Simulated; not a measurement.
# I4Cu2Hg, r2SCAN: a self-consistent calculation at fixed positions

Program: an electronic-structure code (development build), plane waves with its own PAW datasets. The cell is strained, with displaced atoms. It was generated, and needn't be a real material.

## Input

Lengths are in Å, energies in eV and positions fractional. Keys for the starting density, mixing and convergence are left out.

```yaml
crystal:
  lattice:
    - [0.000199, 6.03023, 0.002868]
    - [6.021946, 0.000199, 0.035254]
    - [2.975648, 3.012333, -6.032001]
  atoms:
    - { symbol: I, position: [0.363073, 0.388326, 0.768987] }
    - { symbol: I, position: [0.552622, 0.124726, 0.277616] }
    - { symbol: I, position: [0.845249, 0.85808, 0.714492] }
    - { symbol: I, position: [0.14363, 0.579118, 0.259259] }
    - { symbol: Cu, position: [0.68725, 0.236729, 0.509913] }
    - { symbol: Cu, position: [0.271573, 0.81422, 0.436829] }
    - { symbol: Hg, position: [0.958238, 0.973134, 0.043521] }
kpoints:
  mp_grid: { grid: [4, 4, 3], shift: [0.0, 0.0, 0.0] }
magnetization:
  spin_polarized: false
scf:
  occupations: { method: cold, width: 0.019 }
  lower_state_search: "off"
hamiltonian:
  pseudopotentials: { kind: paw }
  xc: r2scan
basis:
  ecutwfc: 500
```

## Result

- Free energy: -57202.9902 eV per cell, -8171.8557 eV per atom (its zero depends on the PAW datasets)
- Energy extrapolated to zero smearing: -57202.9902 eV per cell
- Valence electrons: 126
- k-points at the start of the run: 26
- Spin: not polarised

Electrons near each atom are the smooth valence density's integral over a sphere (radii in Å: I 1.40, Cu 1.40, Hg 1.40). The spheres may overlap, only waves up to 11 Å⁻¹ are summed, and the values aren't ionic charges.

| Atom | Electrons |
|---|---|
| I 1 | 15.11 |
| I 2 | 15.44 |
| I 3 | 15.14 |
| I 4 | 15.12 |
| Cu 5 | 18.48 |
| Cu 6 | 18.94 |
| Hg 7 | 18.53 |

Long-wave Fourier components of the smooth valence density, as the integral over the cell of the density times exp(-iG·r), in electrons:

| h k l | d, Å | Re | Im |
|---|---|---|---|
| 0 0 1 | 6.051 | -21.8 | -10.5 |
| 0 1 0 | 5.416 | 20.6 | 0.17 |
| 1 0 0 | 5.399 | 1.51 | -2.31 |
| 1 0 1 | 5.395 | 9.69 | -0.84 |
| 0 1 1 | 5.366 | 7.34 | -3.47 |
| 1 1 1 | 4.261 | -14.8 | -1.54 |
| 1 -1 0 | 4.261 | -13.9 | -5.43 |
| 1 1 0 | 3.499 | 29.6 | 48.6 |
| 1 -1 1 | 3.496 | 39.1 | 54.2 |
| 1 -1 -1 | 3.471 | 47.0 | -33.3 |
| 1 1 2 | 3.469 | 50.0 | -34.2 |
| 0 1 -1 | 3.370 | -0.67 | 8.27 |
| 1 0 -1 | 3.354 | 31.0 | 0.84 |
| 1 0 2 | 3.351 | 28.3 | -3.18 |

This state isn't known to be the ground state.
